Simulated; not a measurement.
# Au4Sb8, PBE: a self-consistent calculation at fixed positions

Program: an electronic-structure code (development build), plane waves with its own PAW datasets. The cell is a slab in vacuum. It was generated, and needn't be a real material.

## Input

Lengths are in Å, energies in eV and positions fractional. Keys for the starting density, mixing and convergence are left out.

```yaml
crystal:
  lattice:
    - [6.735515, 0.0, 0.0]
    - [-0.071791, 6.749501, 0.0]
    - [0.0, 0.0, 16.630737]
  atoms:
    - { symbol: Au, position: [0.015708, 0.982323, 0.381623] }
    - { symbol: Au, position: [0.508013, 0.028272, 0.168305] }
    - { symbol: Au, position: [0.500699, 0.4802, 0.375422] }
    - { symbol: Au, position: [0.002905, 0.494598, 0.176306] }
    - { symbol: Sb, position: [0.382231, 0.367144, 0.128563] }
    - { symbol: Sb, position: [0.128755, 0.60913, 0.32422] }
    - { symbol: Sb, position: [0.870192, 0.11681, 0.227399] }
    - { symbol: Sb, position: [0.64211, 0.871569, 0.024603] }
    - { symbol: Sb, position: [0.598297, 0.63287, 0.235482] }
    - { symbol: Sb, position: [0.847518, 0.378954, 0.023045] }
    - { symbol: Sb, position: [0.103882, 0.897865, 0.131173] }
    - { symbol: Sb, position: [0.398935, 0.117527, 0.336728] }
kpoints:
  mp_grid: { grid: [3, 3, 1], shift: [0.5, 0.5, 0.0] }
magnetization:
  spin_polarized: false
scf:
  occupations: { method: fermi_dirac }
  lower_state_search: "off"
hamiltonian:
  pseudopotentials: { kind: paw }
  xc: pbe
basis:
  ecutwfc: 420
```

## Result

- Free energy: -104468.1564 eV per cell, -8705.6797 eV per atom (its zero depends on the PAW datasets)
- Energy extrapolated to zero smearing: -104468.0349 eV per cell
- Valence electrons: 196
- k-points at the start of the run: 5
- Spin: not polarised

Electrons near each atom are the smooth valence density's integral over a sphere (radii in Å: Au 1.40, Sb 1.40). The spheres may overlap, only waves up to 11 Å⁻¹ are summed, and the values aren't ionic charges.

| Atom | Electrons |
|---|---|
| Au 1 | 17.71 |
| Au 2 | 17.97 |
| Au 3 | 17.84 |
| Au 4 | 17.86 |
| Sb 5 | 13.05 |
| Sb 6 | 12.95 |
| Sb 7 | 13.07 |
| Sb 8 | 12.84 |
| Sb 9 | 13.01 |
| Sb 10 | 12.84 |
| Sb 11 | 13.01 |
| Sb 12 | 12.96 |

Long-wave Fourier components of the smooth valence density, as its integral over the cell times exp(-iG·r), in electrons:

| h k l | d, Å | Re | Im |
|---|---|---|---|
| 0 0 1 | 16.631 | 28.9 | -139 |
| 0 0 2 | 8.315 | -34.9 | -12.6 |
| 0 1 0 | 6.750 | 1.51 | -4.90 |
| 1 0 0 | 6.735 | -3.20 | 2.99 |
| 0 1 1 | 6.254 | -2.74 | -2.44 |
| 0 1 -1 | 6.254 | 4.39 | -1.71 |
| 1 0 1 | 6.243 | -7.44 | 23.0 |
| 1 0 -1 | 6.243 | 7.99 | 18.4 |
| 0 0 3 | 5.544 | 8.67 | -23.2 |
| 0 1 2 | 5.240 | -0.96 | -2.69 |
| 0 1 -2 | 5.240 | 6.34 | 3.14 |
| 1 0 2 | 5.234 | 9.69 | 10.3 |
| 1 0 -2 | 5.234 | -9.13 | 14.4 |
| 1 -1 0 | 4.793 | 2.28 | -5.32 |

This state isn't known to be the ground state.
